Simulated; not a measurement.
# BrB2O5H, a composed functional: a self-consistent calculation at fixed positions

Program: an electronic-structure code (development build), plane waves with its own PAW datasets. The cell is disordered. It was generated, and needn't be a real material.

## Input

Lengths are in Å, energies in eV and positions fractional. Keys for the starting density, mixing and convergence are left out.

```yaml
crystal:
  lattice:
    - [4.661726, -0.806785, 0.765083]
    - [0.586339, 5.019108, 1.181185]
    - [0.457497, -0.396296, 4.710469]
  atoms:
    - { symbol: Br, position: [0.726723, 0.783645, 0.937246] }
    - { symbol: B, position: [0.778235, 0.3069, 0.266754] }
    - { symbol: B, position: [0.018828, 0.901549, 0.337265] }
    - { symbol: O, position: [0.213349, 0.549974, 0.11825] }
    - { symbol: O, position: [0.418434, 0.180591, 0.076128] }
    - { symbol: O, position: [0.127462, 0.155399, 0.804504] }
    - { symbol: O, position: [0.453115, 0.952473, 0.515908] }
    - { symbol: O, position: [0.186146, 0.56237, 0.609002] }
    - { symbol: H, position: [0.758522, 0.571201, 0.537569] }
kpoints:
  mp_grid: { grid: [4, 4, 4], shift: [0.5, 0.5, 0.5] }
magnetization:
  spin_polarized: false
scf:
  occupations: { method: fermi_dirac }
  lower_state_search: "off"
hamiltonian:
  pseudopotentials: { kind: paw }
  xc: { exchange: rpbe, correlation: pbe }
basis:
  ecutwfc: 420
```

## Result

- Free energy: -5935.9517 eV per cell, -659.5502 eV per atom (its zero depends on the PAW datasets)
- Energy extrapolated to zero smearing: -5935.8085 eV per cell
- Valence electrons: 44
- k-points at the start of the run: 32
- Spin: not polarised

Electrons near each atom are the smooth valence density's integral over a sphere (radii in Å: Br 1.40, B 1.15, O 0.95, H 0.66). The spheres may overlap, only waves up to 11 Å⁻¹ are summed, and the values aren't ionic charges.

| Atom | Electrons |
|---|---|
| Br 1 | 5.72 |
| B 2 | 1.84 |
| B 3 | 1.85 |
| O 4 | 5.20 |
| O 5 | 5.18 |
| O 6 | 5.15 |
| O 7 | 5.18 |
| O 8 | 5.15 |
| H 9 | 0.44 |

Long-wave Fourier components of the smooth valence density, as its integral over the cell times exp(-iG·r), in electrons:

| h k l | d, Å | Re | Im |
|---|---|---|---|
| 0 1 0 | 5.116 | 1.58 | 0.46 |
| 1 0 0 | 4.611 | -1.13 | -10.7 |
| 0 0 1 | 4.514 | 3.23 | 1.27 |
| 1 0 1 | 3.781 | 1.69 | 4.12 |
| 0 1 1 | 3.704 | -1.74 | -2.12 |
| 1 -1 0 | 3.534 | -2.30 | 2.98 |
| 1 1 0 | 3.326 | -9.37 | 4.41 |
| 1 1 1 | 3.179 | 2.97 | 0.69 |
| 0 1 -1 | 3.136 | -0.64 | -6.02 |
| 1 -1 1 | 2.918 | 5.29 | 2.69 |
| 1 0 -1 | 2.860 | -1.18 | -3.14 |
| 1 -1 -1 | 2.664 | 10.2 | -5.24 |
| 0 2 0 | 2.558 | 3.37 | -7.67 |
| 0 2 1 | 2.404 | -4.38 | -5.13 |

This state isn't known to be the ground state.
